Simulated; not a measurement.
# VCuO2, PBE: a self-consistent calculation at fixed positions

Program: an electronic-structure code (development build), plane waves with its own PAW datasets. The cell is a known structure type with other elements put in, at an estimated volume. It was generated, and needn't be a real material.

## Input

Lengths are in Å, energies in eV and positions fractional. Keys for the starting density, mixing and convergence are left out.

```yaml
crystal:
  lattice:
    - [3.06101913, 0.0, 0.0]
    - [-1.53050907, 2.6509218, 0.0]
    - [0.0, -1.76727822, 5.69565483]
  atoms:
    - { symbol: V, position: [0.5, 0.0, 0.5] }
    - { symbol: Cu, position: [0.0, 0.0, 0.0] }
    - { symbol: O, position: [0.111, 0.222, 0.333] }
    - { symbol: O, position: [0.889, 0.778, 0.667] }
kpoints:
  mp_grid: { grid: [7, 7, 3], shift: [0.0, 0.0, 0.5] }
magnetization:
  spin_polarized: false
scf:
  occupations: { method: gaussian, width: 0.1305 }
  lower_state_search: "off"
hamiltonian:
  pseudopotentials: { kind: paw }
  xc: pbe
basis:
  ecutwfc: 420
```

## Result

- Free energy: -10673.1766 eV per cell, -2668.2941 eV per atom (its zero depends on the PAW datasets)
- Energy extrapolated to zero smearing: -10673.1581 eV per cell
- Valence electrons: 44
- k-points at the start of the run: 44
- Spin: not polarised

Electrons near each atom are the smooth valence density's integral over a sphere (radii in Å: V 1.40, Cu 1.40, O 0.95). The spheres may overlap, only waves up to 11 Å⁻¹ are summed, and the values aren't ionic charges.

| Atom | Electrons |
|---|---|
| V 1 | 12.86 |
| Cu 2 | 18.73 |
| O 3 | 5.75 |
| O 4 | 5.75 |

Long-wave Fourier components of the smooth valence density, as its integral over the cell times exp(-iG·r), in electrons:

| h k l | d, Å | Re | Im |
|---|---|---|---|
| 0 0 1 | 5.696 | 0.77 | 0.00 |
| 0 0 2 | 2.848 | 17.8 | 0.00 |
| 1 0 0 | 2.620 | 12.3 | 0.00 |
| 1 -1 0 | 2.620 | 12.3 | 0.00 |
| 0 1 -1 | 2.620 | 12.3 | 0.00 |
| 1 0 -1 | 2.532 | 21.9 | 0.00 |
| 0 1 0 | 2.532 | 21.9 | 0.00 |
| 1 -1 1 | 2.532 | 21.9 | 0.00 |
| 1 0 1 | 2.252 | 12.4 | 0.00 |
| 1 -1 -1 | 2.252 | 12.4 | 0.00 |
| 0 1 -2 | 2.252 | 12.4 | 0.00 |
| 0 1 1 | 2.095 | -0.23 | 0.00 |
| 1 0 -2 | 2.095 | -0.23 | 0.00 |
| 1 -1 2 | 2.095 | -0.23 | 0.00 |

This state isn't known to be the ground state.
